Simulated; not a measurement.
# Y2Rb2S4, a composed functional: a self-consistent calculation at fixed positions

Program: an electronic-structure code (development build), plane waves with its own PAW datasets. The cell is strained, with displaced atoms. It was generated, and needn't be a real material.

## Input

Lengths are in Å, energies in eV and positions fractional. Keys for the starting density, mixing and convergence are left out.

```yaml
crystal:
  lattice:
    - [6.273243, 3.610453, -0.018183]
    - [-2.089848, 3.608318, 0.003525]
    - [2.07066, 1.199353, 7.834024]
  atoms:
    - { symbol: "Y", position: [0.009193, 0.554103, 0.490436] }
    - { symbol: "Y", position: [0.481188, 0.014623, 0.489253] }
    - { symbol: Rb, position: [0.009016, 0.012743, 0.962557] }
    - { symbol: Rb, position: [0.432886, 0.49822, 0.003336] }
    - { symbol: S, position: [0.230187, 0.506772, 0.657016] }
    - { symbol: S, position: [0.780775, 0.944218, 0.699941] }
    - { symbol: S, position: [0.205374, 0.017312, 0.306823] }
    - { symbol: S, position: [0.678921, 0.507284, 0.34835] }
kpoints:
  mp_grid: { grid: [2, 3, 1], shift: [0, 0, 0] }
magnetization:
  spin_polarized: false
scf:
  occupations: { method: fermi_dirac, width: 0.0126 }
hamiltonian:
  pseudopotentials: { kind: paw }
  xc:
    exchange: pbe
    correlation: pbe
    exx: { coeff: 0.121, omega: 0.201 }
basis:
  ecutwfc: 420
```

## Result

The hybrid ran on the mesh above. Its free energy and density were then corrected to a 3×4×3 mesh, by adding the change that a PBE run showed between the two meshes.

- Free energy: -17860.1062 eV per cell, -2232.5133 eV per atom (its zero depends on the PAW datasets)
- Valence electrons: 64
- k-points at the start of the run: 4
- Spin: not polarised

Electrons near each atom are the smooth valence density's integral over a sphere (radii in Å: Y 1.40, Rb 1.40, S 1.32). The spheres may overlap, only waves up to 11 Å⁻¹ are summed, and the values aren't ionic charges.

| Atom | Electrons |
|---|---|
| Y 1 | 8.96 |
| Y 2 | 8.78 |
| Rb 3 | 7.47 |
| Rb 4 | 7.46 |
| S 5 | 5.50 |
| S 6 | 5.33 |
| S 7 | 5.42 |
| S 8 | 5.42 |

Long-wave Fourier components of the smooth valence density, as the integral over the cell of the density times exp(-iG·r), in electrons:

| h k l | d, Å | Re | Im |
|---|---|---|---|
| 0 0 1 | 7.840 | -13.6 | 0.66 |
| 1 0 0 | 6.928 | 1.59 | -5.36 |
| 1 0 1 | 6.150 | -1.08 | 2.37 |
| 1 0 -1 | 4.575 | 1.74 | -4.61 |
| 0 1 0 | 4.170 | 0.03 | 2.56 |
| 1 0 2 | 3.935 | -3.13 | -2.86 |
| 0 0 2 | 3.920 | 14.7 | 4.31 |
| 0 1 1 | 3.684 | -0.01 | -1.49 |
| 0 1 -1 | 3.679 | 2.78 | -3.45 |
| 1 -1 0 | 3.578 | 2.04 | -0.75 |
| 2 0 1 | 3.574 | -2.91 | 3.80 |
| 1 1 0 | 3.568 | -1.05 | 3.98 |
| 2 0 0 | 3.464 | 8.63 | -0.21 |
| 1 -1 1 | 3.454 | 8.30 | 5.58 |

This state isn't known to be the ground state.
